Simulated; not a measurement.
# CrS2Li, r2SCAN with spin-orbit coupling: a self-consistent calculation at fixed positions

Program: an electronic-structure code (development build), plane waves with its own PAW datasets. The cell matches entry 4344371 of the Crystallography Open Database, at 0.998 times its volume per atom.

## Input

Lengths are in Å, energies in eV and positions fractional. Keys for the starting density, mixing and convergence are left out.

```yaml
crystal:
  lattice:
    - [1.72693, 2.991127, 0.0]
    - [-1.72693, 2.991127, 0.0]
    - [0.0, 0.0, 6.016274]
  atoms:
    - { symbol: Cr, position: [0.0, 0.0, 0.0] }
    - { symbol: S, position: [0.3333, 0.3334, 0.2247] }
    - { symbol: S, position: [0.6667, 0.6666, 0.7753] }
    - { symbol: Li, position: [0.0, 0.0, 0.5] }
kpoints:
  mp_grid: { grid: [6, 6, 3], shift: [0.0, 0.0, 0.5] }
magnetization:
  noncollinear: true
  spin_orbit: true
scf:
  occupations: { method: cold, width: 0.0191 }
hamiltonian:
  pseudopotentials: { kind: paw_fr }
  xc: r2scan
basis:
  ecutwfc: 500
```

## Result

- Free energy: -5401.0022 eV per cell, -1350.2506 eV per atom (its zero depends on the PAW datasets)
- Energy extrapolated to zero smearing: -5401.0018 eV per cell
- Valence electrons: 29
- k-points at the start of the run: 34
- Spin: spinor wavefunctions, with every site's spin moment under 0.01 μB

Electrons near each atom are the smooth valence density's integral over a sphere (radii in Å: Cr 1.40, S 1.32, Li 1.40). The spheres may overlap, only waves up to 11 Å⁻¹ are summed, and the values aren't ionic charges.

| Atom | Electrons |
|---|---|
| Cr 1 | 13.43 |
| S 2 | 5.46 |
| S 3 | 5.46 |
| Li 4 | 2.75 |

Long-wave Fourier components of the smooth valence density, as its integral over the cell times exp(-iG·r), in electrons:

| h k l | d, Å | Re | Im |
|---|---|---|---|
| 0 0 1 | 6.016 | 11.5 | 0.00 |
| 0 0 2 | 3.008 | 6.07 | 0.00 |
| 0 1 0 | 2.991 | 8.53 | 0.00 |
| 1 0 0 | 2.991 | 8.54 | 0.00 |
| 1 1 0 | 2.991 | 8.54 | 0.00 |
| 0 1 1 | 2.678 | 2.93 | 0.00 |
| 0 1 -1 | 2.678 | 10.2 | 0.00 |
| 1 0 1 | 2.678 | 2.93 | 0.00 |
| 1 0 -1 | 2.678 | 10.2 | 0.00 |
| 1 1 1 | 2.678 | 10.2 | 0.00 |
| 1 1 -1 | 2.678 | 2.93 | 0.00 |
| 0 1 2 | 2.121 | 8.92 | 0.00 |
| 0 1 -2 | 2.121 | 9.99 | 0.00 |
| 1 0 2 | 2.121 | 8.92 | 0.00 |

A later search on this cell and these settings reached a state 512 meV per atom lower, so the state above isn't the ground state.
